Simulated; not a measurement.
# La2B12, a composed functional: a self-consistent calculation at fixed positions

Program: an electronic-structure code (development build), plane waves with its own PAW datasets. The cell is a slab in vacuum. It was generated, and needn't be a real material.

## Input

Lengths are in Å, energies in eV and positions fractional. Keys for the starting density, mixing and convergence are left out.

```yaml
crystal:
  lattice:
    - [4.219838, 0.0, 0.0]
    - [0.024841, 4.216184, 0.0]
    - [0.0, 0.0, 24.27115371]
  atoms:
    - { symbol: La, position: [0.97767, 0.018839, 0.38355577] }
    - { symbol: La, position: [0.993244, 0.996233, 0.55356917] }
    - { symbol: B, position: [0.507249, 0.182432, 0.4652912] }
    - { symbol: B, position: [0.511978, 0.172346, 0.64670263] }
    - { symbol: B, position: [0.518994, 0.445821, 0.4165648] }
    - { symbol: B, position: [0.51144, 0.498606, 0.59485865] }
    - { symbol: B, position: [0.529072, 0.798998, 0.46595602] }
    - { symbol: B, position: [0.529163, 0.819288, 0.63925142] }
    - { symbol: B, position: [0.457417, 0.48954, 0.35020997] }
    - { symbol: B, position: [0.511618, 0.490123, 0.52083259] }
    - { symbol: B, position: [0.206766, 0.496534, 0.4683079] }
    - { symbol: B, position: [0.226465, 0.490067, 0.64979003] }
    - { symbol: B, position: [0.792539, 0.495578, 0.4687813] }
    - { symbol: B, position: [0.80896, 0.513787, 0.64631979] }
kpoints:
  mp_grid: { grid: [4, 4, 1], shift: [0.0, 0.0, 0.0] }
magnetization:
  spin_polarized: false
scf:
  occupations: { method: gaussian, width: 0.0211 }
  lower_state_search: "off"
hamiltonian:
  pseudopotentials: { kind: paw }
  xc: { exchange: r2scan, correlation: pbe }
efield:
  axis: 3
  dipole_correction: true
basis:
  ecutwfc: 500
```

## Result

- Free energy: -14407.1498 eV per cell, -1029.0821 eV per atom (its zero depends on the PAW datasets)
- Energy extrapolated to zero smearing: -14407.1488 eV per cell
- Valence electrons: 58
- k-points at the start of the run: 10
- Spin: not polarised

Electrons near each atom are the smooth valence density's integral over a sphere (radii in Å: La 1.40, B 1.15). The spheres may overlap, only waves up to 11 Å⁻¹ are summed, and the values aren't ionic charges.

| Atom | Electrons |
|---|---|
| La 1 | 8.13 |
| La 2 | 8.11 |
| B 3 | 3.64 |
| B 4 | 3.26 |
| B 5 | 3.66 |
| B 6 | 3.34 |
| B 7 | 3.45 |
| B 8 | 3.45 |
| B 9 | 2.56 |
| B 10 | 3.32 |
| B 11 | 3.29 |
| B 12 | 2.95 |
| B 13 | 3.62 |
| B 14 | 3.03 |

Long-wave Fourier components of the smooth valence density, as its integral over the cell times exp(-iG·r), in electrons:

| h k l | d, Å | Re | Im |
|---|---|---|---|
| 0 0 1 | 24.271 | -46.7 | 1.49 |
| 0 0 2 | 12.136 | 20.9 | -0.88 |
| 0 0 3 | 8.090 | 2.29 | -1.67 |
| 0 0 4 | 6.068 | -10.9 | 3.76 |
| 0 0 5 | 4.854 | 5.99 | -3.24 |
| 1 0 0 | 4.220 | -1.90 | 1.94 |
| 0 1 0 | 4.216 | -0.57 | -1.44 |
| 1 0 1 | 4.157 | 0.88 | -4.15 |
| 1 0 -1 | 4.157 | 1.35 | 0.56 |
| 0 1 1 | 4.154 | -0.93 | -0.77 |
| 0 1 -1 | 4.154 | 1.01 | 2.98 |
| 0 0 6 | 4.045 | 2.54 | 0.40 |
| 1 0 2 | 3.986 | 0.38 | 3.77 |
| 1 0 -2 | 3.986 | 0.17 | -1.16 |

This state isn't known to be the ground state.
